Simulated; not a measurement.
# Ge2Dy2Sc2, PBE: a self-consistent calculation at fixed positions

Program: an electronic-structure code (development build), plane waves with its own PAW datasets. The cell is a known structure type with other elements put in, then strained and with its atoms displaced. It was generated, and needn't be a real material.

## Input

Lengths are in Å, energies in eV and positions fractional. Keys for the starting density, mixing and convergence are left out.

```yaml
crystal:
  lattice:
    - [4.636588, 0.117531, 0.004384]
    - [-2.216509, 3.850676, -0.024952]
    - [0.007124, -0.042708, 7.459865]
  atoms:
    - { symbol: Ge, position: [0.314781, 0.69412, 0.282602] }
    - { symbol: Ge, position: [0.687856, 0.299154, 0.798074] }
    - { symbol: Dy, position: [0.029735, 0.000996, 7.2e-05] }
    - { symbol: Dy, position: [0.992335, 0.019392, 0.490347] }
    - { symbol: Sc, position: [0.359698, 0.707378, 0.681199] }
    - { symbol: Sc, position: [0.713467, 0.327449, 0.237167] }
kpoints:
  mp_grid: { grid: [5, 5, 3], shift: [0.5, 0.0, 0.0] }
magnetization:
  spin_polarized: false
scf:
  occupations: { method: fermi_dirac }
  lower_state_search: "off"
hamiltonian:
  pseudopotentials: { kind: paw }
  xc: pbe
basis:
  ecutwfc: 420
```

## Result

- Free energy: -34067.8068 eV per cell, -5677.9678 eV per atom (its zero depends on the PAW datasets)
- Energy extrapolated to zero smearing: -34067.0668 eV per cell
- Valence electrons: 90
- k-points at the start of the run: 38
- Spin: not polarised

Electrons near each atom are the smooth valence density's integral over a sphere (radii in Å: Ge 1.40, Dy 1.40, Sc 1.40). The spheres may overlap, only waves up to 11 Å⁻¹ are summed, and the values aren't ionic charges.

| Atom | Electrons |
|---|---|
| Ge 1 | 13.18 |
| Ge 2 | 13.07 |
| Dy 3 | 17.95 |
| Dy 4 | 18.07 |
| Sc 5 | 9.68 |
| Sc 6 | 9.76 |

Long-wave Fourier components of the smooth valence density, as its integral over the cell times exp(-iG·r), in electrons:

| h k l | d, Å | Re | Im |
|---|---|---|---|
| 0 0 1 | 7.460 | -2.08 | -2.31 |
| 1 0 0 | 4.077 | 14.5 | -0.40 |
| 0 1 0 | 3.905 | 16.9 | -1.45 |
| 1 -1 0 | 3.897 | 2.43 | 1.59 |
| 0 0 2 | 3.730 | -2.32 | 5.48 |
| 1 0 -1 | 3.584 | 8.20 | 7.70 |
| 1 0 1 | 3.571 | -5.71 | 1.31 |
| 0 1 -1 | 3.477 | -6.29 | -7.99 |
| 1 -1 1 | 3.465 | 4.29 | -10.5 |
| 0 1 1 | 3.443 | 7.16 | -5.42 |
| 1 -1 -1 | 3.443 | -3.40 | -11.7 |
| 1 0 -2 | 2.757 | 37.5 | -4.64 |
| 1 0 2 | 2.747 | 29.3 | -2.54 |
| 0 1 -2 | 2.713 | 26.9 | -0.95 |

This state isn't known to be the ground state.
